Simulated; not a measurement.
# HoBaFe2O5, r2SCAN: a self-consistent calculation at fixed positions

Program: an electronic-structure code (development build), plane waves with its own PAW datasets. The cell is strained, with displaced atoms. It was generated, and needn't be a real material.

## Input

Lengths are in Å, energies in eV and positions fractional. Keys for the starting density, mixing and convergence are left out.

```yaml
crystal:
  lattice:
    - [3.970593, 0.005603, -0.016504]
    - [0.005583, 3.989579, -0.011612]
    - [-0.031733, -0.022408, 7.643211]
  atoms:
    - { symbol: Ho, position: [0.003037, 0.007729, 0.486639], spin: 4.0 }
    - { symbol: Ba, position: [0.979645, 0.023299, 0.001897], spin: 0.0 }
    - { symbol: Fe, position: [0.520523, 0.496874, 0.24944], spin: 4.0 }
    - { symbol: Fe, position: [0.485517, 0.508905, 0.745651], spin: 4.0 }
    - { symbol: O, position: [0.467109, 0.472855, 0.000974], spin: 0.0 }
    - { symbol: O, position: [0.515641, 0.013098, 0.31836], spin: 0.0 }
    - { symbol: O, position: [0.509092, 0.976296, 0.674979], spin: 0.0 }
    - { symbol: O, position: [0.99606, 0.500628, 0.309459], spin: 0.0 }
    - { symbol: O, position: [0.009798, 0.496214, 0.686818], spin: 0.0 }
kpoints:
  mp_grid: { grid: [5, 5, 3], shift: [0.0, 0.0, 0.5] }
magnetization:
  spin_polarized: true
scf:
  occupations: { method: fermi_dirac, width: 0.065 }
hamiltonian:
  pseudopotentials: { kind: paw }
  xc: r2scan
basis:
  ecutwfc: 500
```

## Result

- Free energy: -29120.1978 eV per cell, -3235.5775 eV per atom (its zero depends on the PAW datasets)
- Energy extrapolated to zero smearing: -29120.1891 eV per cell
- Valence electrons: 93
- k-points at the start of the run: 38
- Spin: collinear
- Total spin moment of the cell: about 13.0 μB

Electrons near each atom are the smooth valence density's integral over a sphere (radii in Å: Ho 1.40, Ba 1.40, Fe 1.40, O 0.95). The spheres may overlap, only waves up to 11 Å⁻¹ are summed, and the values aren't ionic charges. The spin moments are the program's own, from other spheres that don't overlap.

| Atom | Electrons | Spin moment, μB |
|---|---|---|
| Ho 1 | 18.73 | 3.92 |
| Ba 2 | 7.37 | -0.01 |
| Fe 3 | 15.84 | 3.52 |
| Fe 4 | 15.75 | 3.59 |
| O 5 | 5.74 | 0.25 |
| O 6 | 5.74 | 0.20 |
| O 7 | 5.71 | 0.23 |
| O 8 | 5.74 | 0.20 |
| O 9 | 5.71 | 0.23 |

Long-wave Fourier components of the smooth valence density, as its integral over the cell times exp(-iG·r), in electrons:

| h k l | d, Å | Re | Im |
|---|---|---|---|
| 0 0 1 | 7.643 | -14.9 | -1.88 |
| 0 1 0 | 3.990 | -9.87 | -1.71 |
| 1 0 0 | 3.970 | -9.62 | 0.40 |
| 0 0 2 | 3.821 | -13.7 | 1.16 |
| 0 1 -1 | 3.545 | -13.7 | 0.36 |
| 1 0 -1 | 3.535 | -17.7 | 0.87 |
| 0 1 1 | 3.528 | -17.5 | -2.25 |
| 1 0 1 | 3.511 | -11.1 | -1.65 |
| 1 1 0 | 2.818 | 24.2 | 0.34 |
| 1 -1 0 | 2.810 | 24.1 | 2.55 |
| 0 1 -2 | 2.768 | 32.7 | -4.95 |
| 1 0 -2 | 2.765 | 32.0 | -4.34 |
| 0 1 2 | 2.752 | 34.1 | 0.49 |
| 1 0 2 | 2.742 | 31.1 | 1.37 |

This state isn't known to be the ground state. An open f shell has many self-consistent states, and a run often ends in a higher one.
